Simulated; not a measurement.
# AuNi2S2, r2SCAN: a self-consistent calculation at fixed positions

Program: an electronic-structure code (development build), plane waves with its own PAW datasets. The cell is a known structure type with other elements put in, then strained and with its atoms displaced. It was generated, and needn't be a real material.

## Input

Lengths are in Å, energies in eV and positions fractional. Keys for the starting density, mixing and convergence are left out.

```yaml
crystal:
  lattice:
    - [-0.003289, 3.548157, -0.008033]
    - [3.492035, -0.003289, 0.064981]
    - [1.629287, 1.786661, -6.228542]
  atoms:
    - { symbol: Au, position: [0.988882, 0.998488, 0.99221] }
    - { symbol: Ni, position: [0.683669, 0.182425, 0.529566] }
    - { symbol: Ni, position: [0.21907, 0.809387, 0.496238] }
    - { symbol: S, position: [0.397988, 0.408387, 0.295905] }
    - { symbol: S, position: [0.620522, 0.688624, 0.712071] }
kpoints:
  mp_grid: { grid: [5, 5, 3], shift: [0.5, 0.5, 0.0] }
magnetization:
  spin_polarized: false
scf:
  occupations: { method: methfessel_paxton, width: 0.0106 }
  lower_state_search: "off"
hamiltonian:
  pseudopotentials: { kind: paw }
  xc: r2scan
basis:
  ecutwfc: 500
```

## Result

- Free energy: -26664.0757 eV per cell, -5332.8151 eV per atom (its zero depends on the PAW datasets)
- Energy extrapolated to zero smearing: -26664.0757 eV per cell
- Valence electrons: 67
- k-points at the start of the run: 38
- Spin: not polarised

Electrons near each atom are the smooth valence density's integral over a sphere (radii in Å: Au 1.40, Ni 1.38, S 1.32). The spheres may overlap, only waves up to 11 Å⁻¹ are summed, and the values aren't ionic charges.

| Atom | Electrons |
|---|---|
| Au 1 | 17.62 |
| Ni 2 | 18.80 |
| Ni 3 | 18.46 |
| S 4 | 5.61 |
| S 5 | 5.99 |

Long-wave Fourier components of the smooth valence density, as its integral over the cell times exp(-iG·r), in electrons:

| h k l | d, Å | Re | Im |
|---|---|---|---|
| 0 0 1 | 6.254 | -18.8 | 3.56 |
| 1 0 1 | 3.417 | 10.5 | 1.79 |
| 1 0 0 | 3.409 | 5.13 | 0.22 |
| 0 1 0 | 3.394 | 20.4 | 1.60 |
| 0 1 1 | 3.330 | 1.14 | 2.35 |
| 0 0 2 | 3.127 | 34.2 | -2.97 |
| 0 1 -1 | 2.726 | 1.95 | -2.88 |
| 1 0 2 | 2.708 | 17.1 | 1.70 |
| 1 0 -1 | 2.696 | 19.3 | 2.21 |
| 0 1 2 | 2.629 | 18.6 | -0.83 |
| 1 -1 0 | 2.490 | -9.63 | -5.07 |
| 1 1 1 | 2.486 | -9.08 | -5.66 |
| 1 -1 1 | 2.337 | 29.1 | 4.97 |
| 1 1 0 | 2.329 | 28.3 | 7.50 |

This state isn't known to be the ground state.
